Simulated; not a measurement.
# I4Te4, r2SCANh: a self-consistent calculation at fixed positions

Program: an electronic-structure code (development build), plane waves with its own PAW datasets. The cell is strained, with displaced atoms. It was generated, and needn't be a real material.

## Input

Lengths are in Å, energies in eV and positions fractional. Keys for the starting density, mixing and convergence are left out.

```yaml
crystal:
  lattice:
    - [-0.033667, 4.191904, 0.017041]
    - [7.823536, -2.157873, -0.175746]
    - [-0.105175, 2.059799, -9.34181]
  atoms:
    - { symbol: I, position: [0.656624, 0.132177, 0.814738] }
    - { symbol: I, position: [0.356574, 0.879308, 0.183907] }
    - { symbol: Te, position: [0.920814, 0.69244, 0.842999] }
    - { symbol: Te, position: [0.045759, 0.30092, 0.181748] }
    - { symbol: I, position: [0.119539, 0.774366, 0.548793] }
    - { symbol: I, position: [0.897202, 0.218486, 0.445387] }
    - { symbol: Te, position: [0.272773, 0.40746, 0.812439] }
    - { symbol: Te, position: [0.669953, 0.548551, 0.172156] }
kpoints:
  mp_grid: { grid: [3, 2, 1], shift: [0, 0, 0] }
magnetization:
  spin_polarized: false
scf:
  occupations: { method: fermi_dirac }
hamiltonian:
  pseudopotentials: { kind: paw }
  xc: r2scanh
basis:
  ecutwfc: 500
```

## Result

The hybrid ran on the mesh above. Its free energy and density were then corrected to a 5×3×2 mesh, by adding the change that an r2SCAN run showed between the two meshes.

- Free energy: -58091.4638 eV per cell, -7261.4330 eV per atom (its zero depends on the PAW datasets)
- Valence electrons: 132
- k-points at the start of the run: 4
- Spin: not polarised

Electrons near each atom are the smooth valence density's integral over a sphere (radii in Å: I 1.40, Te 1.40). The spheres may overlap, only waves up to 11 Å⁻¹ are summed, and the values aren't ionic charges.

| Atom | Electrons |
|---|---|
| I 1 | 15.06 |
| I 2 | 15.04 |
| Te 3 | 13.92 |
| Te 4 | 14.06 |
| I 5 | 15.03 |
| I 6 | 15.12 |
| Te 7 | 13.90 |
| Te 8 | 13.95 |

Long-wave Fourier components of the smooth valence density, as its integral over the cell times exp(-iG·r), in electrons:

| h k l | d, Å | Re | Im |
|---|---|---|---|
| 0 0 1 | 9.350 | 9.58 | -0.98 |
| 0 1 0 | 7.807 | -8.40 | -4.31 |
| 0 1 1 | 6.028 | -13.3 | -0.06 |
| 0 1 -1 | 5.958 | -9.64 | 0.39 |
| 0 0 2 | 4.675 | -25.2 | 1.11 |
| 0 1 2 | 4.032 | 25.4 | 7.65 |
| 0 1 -2 | 3.990 | -8.61 | 5.45 |
| 1 -1 0 | 3.980 | -19.6 | 1.80 |
| 1 -1 1 | 3.963 | 17.6 | -1.61 |
| 1 0 0 | 3.945 | 17.9 | 0.49 |
| 1 0 1 | 3.938 | -18.1 | 5.09 |
| 0 2 0 | 3.904 | -26.8 | 2.26 |
| 0 2 1 | 3.618 | 34.2 | -3.40 |
| 0 2 -1 | 3.587 | 2.26 | 4.62 |

This state isn't known to be the ground state.
